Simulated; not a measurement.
# Au4I4, r2SCAN: a self-consistent calculation at fixed positions

Program: an electronic-structure code (development build), plane waves with its own PAW datasets. The cell is strained, with displaced atoms. It was generated, and needn't be a real material.

## Input

Lengths are in Å, energies in eV and positions fractional. Keys for the starting density, mixing and convergence are left out.

```yaml
crystal:
  lattice:
    - [4.439508, 0.012662, -0.026158]
    - [0.012662, 4.273428, -0.034758]
    - [-0.082563, -0.109707, 14.110754]
  atoms:
    - { symbol: Au, position: [0.028578, 0.006563, 0.009745] }
    - { symbol: Au, position: [0.487155, 0.014732, 0.502942] }
    - { symbol: Au, position: [0.496005, 0.479348, 0.001484] }
    - { symbol: Au, position: [0.99484, 0.492822, 0.499147] }
    - { symbol: I, position: [0.236159, 0.243667, 0.154751] }
    - { symbol: I, position: [0.243082, 0.248949, 0.656627] }
    - { symbol: I, position: [0.770669, 0.777455, 0.352545] }
    - { symbol: I, position: [0.756378, 0.759112, 0.839058] }
kpoints:
  mp_grid: { grid: [4, 4, 2], shift: [0.5, 0.0, 0.5] }
magnetization:
  spin_polarized: false
scf:
  occupations: { method: fermi_dirac, width: 0.0381 }
  lower_state_search: "off"
hamiltonian:
  pseudopotentials: { kind: paw }
  xc: r2scan
basis:
  ecutwfc: 500
```

## Result

- Free energy: -82766.2850 eV per cell, -10345.7856 eV per atom (its zero depends on the PAW datasets)
- Energy extrapolated to zero smearing: -82766.2850 eV per cell
- Valence electrons: 144
- k-points at the start of the run: 16
- Spin: not polarised

Electrons near each atom are the smooth valence density's integral over a sphere (radii in Å: Au 1.40, I 1.40). The spheres may overlap, only waves up to 11 Å⁻¹ are summed, and the values aren't ionic charges.

| Atom | Electrons |
|---|---|
| Au 1 | 17.85 |
| Au 2 | 17.81 |
| Au 3 | 17.72 |
| Au 4 | 17.80 |
| I 5 | 15.17 |
| I 6 | 15.10 |
| I 7 | 15.12 |
| I 8 | 15.02 |

Long-wave Fourier components of the smooth valence density, as its integral over the cell times exp(-iG·r), in electrons:

| h k l | d, Å | Re | Im |
|---|---|---|---|
| 0 0 1 | 14.109 | -1.03 | -0.14 |
| 0 0 2 | 7.054 | 46.6 | -2.75 |
| 0 0 3 | 4.703 | -0.98 | -6.43 |
| 1 0 0 | 4.439 | 3.69 | -3.83 |
| 0 1 0 | 4.273 | 3.56 | -4.73 |
| 1 0 -1 | 4.249 | 0.00 | -0.77 |
| 1 0 1 | 4.221 | -1.43 | -5.64 |
| 0 1 -1 | 4.108 | 0.12 | 0.49 |
| 0 1 1 | 4.072 | -1.22 | -3.22 |
| 1 0 -2 | 3.777 | 43.0 | -2.78 |
| 1 0 2 | 3.738 | -45.7 | -3.31 |
| 0 1 -2 | 3.681 | 42.4 | -3.71 |
| 0 1 2 | 3.629 | -44.2 | -3.76 |
| 0 0 4 | 3.527 | 19.3 | -3.62 |

This state isn't known to be the ground state.
